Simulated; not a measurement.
# Hf4CuSi4, PBE: a self-consistent calculation at fixed positions

Program: an electronic-structure code (development build), plane waves with its own PAW datasets. The cell is strained, with displaced atoms. It was generated, and needn't be a real material.

## Input

Lengths are in Å, energies in eV and positions fractional. Keys for the starting density, mixing and convergence are left out.

```yaml
crystal:
  lattice:
    - [-0.009175, 3.820086, 0.072629]
    - [4.783047, -1.921903, -0.003696]
    - [-1.932579, 1.757112, -8.197096]
  atoms:
    - { symbol: Hf, position: [0.117884, 0.848741, 0.631757] }
    - { symbol: Hf, position: [0.86864, 0.142613, 0.388946] }
    - { symbol: Hf, position: [0.793262, 0.320629, 0.826566] }
    - { symbol: Hf, position: [0.291649, 0.573105, 0.165789] }
    - { symbol: Cu, position: [0.058651, 0.977751, 0.01349], spin: 1.0 }
    - { symbol: Si, position: [0.426192, 0.358844, 0.608327] }
    - { symbol: Si, position: [0.641448, 0.675512, 0.386282] }
    - { symbol: Si, position: [0.408035, 0.747204, 0.840136] }
    - { symbol: Si, position: [0.530561, 0.240104, 0.158585] }
kpoints:
  mp_grid: { grid: [5, 4, 3], shift: [0.0, 0.0, 0.0] }
magnetization:
  spin_polarized: true
scf:
  occupations: { method: fermi_dirac }
hamiltonian:
  pseudopotentials: { kind: paw }
  xc: pbe
basis:
  ecutwfc: 420
```

## Result

- Free energy: -72055.7971 eV per cell, -8006.1997 eV per atom (its zero depends on the PAW datasets)
- Energy extrapolated to zero smearing: -72055.7407 eV per cell
- Valence electrons: 139
- k-points at the start of the run: 31
- Spin: collinear, with every site's spin moment under 0.01 μB

Electrons near each atom are the smooth valence density's integral over a sphere (radii in Å: Hf 1.40, Cu 1.40, Si 1.40). The spheres may overlap, only waves up to 11 Å⁻¹ are summed, and the values aren't ionic charges.

| Atom | Electrons |
|---|---|
| Hf 1 | 24.18 |
| Hf 2 | 24.28 |
| Hf 3 | 24.11 |
| Hf 4 | 24.37 |
| Cu 5 | 18.88 |
| Si 6 | 3.86 |
| Si 7 | 4.08 |
| Si 8 | 3.84 |
| Si 9 | 4.10 |

Long-wave Fourier components of the smooth valence density, as its integral over the cell times exp(-iG·r), in electrons:

| h k l | d, Å | Re | Im |
|---|---|---|---|
| 0 0 1 | 8.216 | 5.02 | 1.23 |
| 0 1 0 | 4.645 | 11.6 | -6.62 |
| 0 1 -1 | 4.524 | -14.7 | -8.19 |
| 0 0 2 | 4.108 | -5.09 | -4.05 |
| 0 1 1 | 3.689 | -12.2 | 5.84 |
| 1 0 0 | 3.527 | 36.4 | -4.61 |
| 0 1 -2 | 3.514 | -17.3 | -2.69 |
| 1 -1 1 | 3.508 | 46.5 | -16.2 |
| 1 -1 0 | 3.430 | -12.2 | 7.23 |
| 1 0 1 | 3.353 | -16.4 | 0.46 |
| 1 0 -1 | 3.140 | 7.19 | -17.7 |
| 1 -1 2 | 3.054 | 3.72 | -23.5 |
| 1 -1 -1 | 2.907 | -34.1 | 12.0 |
| 1 0 2 | 2.804 | -37.6 | 1.42 |

This state isn't known to be the ground state.
